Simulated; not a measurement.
# KErSe2, PBE: a self-consistent calculation at fixed positions

Program: an electronic-structure code (development build), plane waves with its own PAW datasets. The cell is a known structure type with other elements put in, at an estimated volume. It was generated, and needn't be a real material.

## Input

Lengths are in Å, energies in eV and positions fractional. Keys for the starting density, mixing and convergence are left out.

```yaml
crystal:
  lattice:
    - [2.138155, 3.703392, 0.0]
    - [-2.138155, 3.703392, 0.0]
    - [0.0, -2.468925, 7.844752]
  atoms:
    - { symbol: K, position: [0.5, 0.5, 0.5] }
    - { symbol: Er, position: [0.0, 0.0, 0.0] }
    - { symbol: Se, position: [0.26353, 0.26353, 0.79059] }
    - { symbol: Se, position: [0.73647, 0.73647, 0.20941] }
kpoints:
  mp_grid: { grid: [5, 5, 3], shift: [0.0, 0.0, 0.5] }
magnetization:
  spin_polarized: false
scf:
  occupations: { method: fermi_dirac }
  lower_state_search: "off"
hamiltonian:
  pseudopotentials: { kind: paw }
  xc: pbe
basis:
  ecutwfc: 420
```

## Result

- Free energy: -24568.3047 eV per cell, -6142.0762 eV per atom (its zero depends on the PAW datasets)
- Energy extrapolated to zero smearing: -24568.0073 eV per cell
- Valence electrons: 63
- k-points at the start of the run: 24
- Spin: not polarised

Electrons near each atom are the smooth valence density's integral over a sphere (radii in Å: K 1.40, Er 1.40, Se 1.40). The spheres may overlap, only waves up to 11 Å⁻¹ are summed, and the values aren't ionic charges.

| Atom | Electrons |
|---|---|
| K 1 | 7.82 |
| Er 2 | 19.82 |
| Se 3 | 15.02 |
| Se 4 | 15.02 |

Long-wave Fourier components of the smooth valence density, as its integral over the cell times exp(-iG·r), in electrons:

| h k l | d, Å | Re | Im |
|---|---|---|---|
| 0 0 1 | 7.845 | 19.9 | 0.00 |
| 0 0 2 | 3.922 | 0.68 | 0.00 |
| 0 1 0 | 3.658 | 8.17 | 0.00 |
| 1 0 0 | 3.658 | 8.17 | 0.00 |
| 1 1 -1 | 3.658 | 8.17 | 0.00 |
| 0 1 -1 | 3.533 | -2.09 | 0.00 |
| 1 0 -1 | 3.533 | -2.09 | 0.00 |
| 1 1 0 | 3.533 | -2.09 | 0.00 |
| 0 1 1 | 3.134 | 41.3 | 0.00 |
| 1 0 1 | 3.134 | 41.3 | 0.00 |
| 1 1 -2 | 3.134 | 41.3 | 0.00 |
| 0 1 -2 | 2.910 | 0.49 | 0.00 |
| 1 0 -2 | 2.910 | 0.49 | 0.00 |
| 1 1 1 | 2.910 | 0.49 | 0.00 |

This state isn't known to be the ground state.
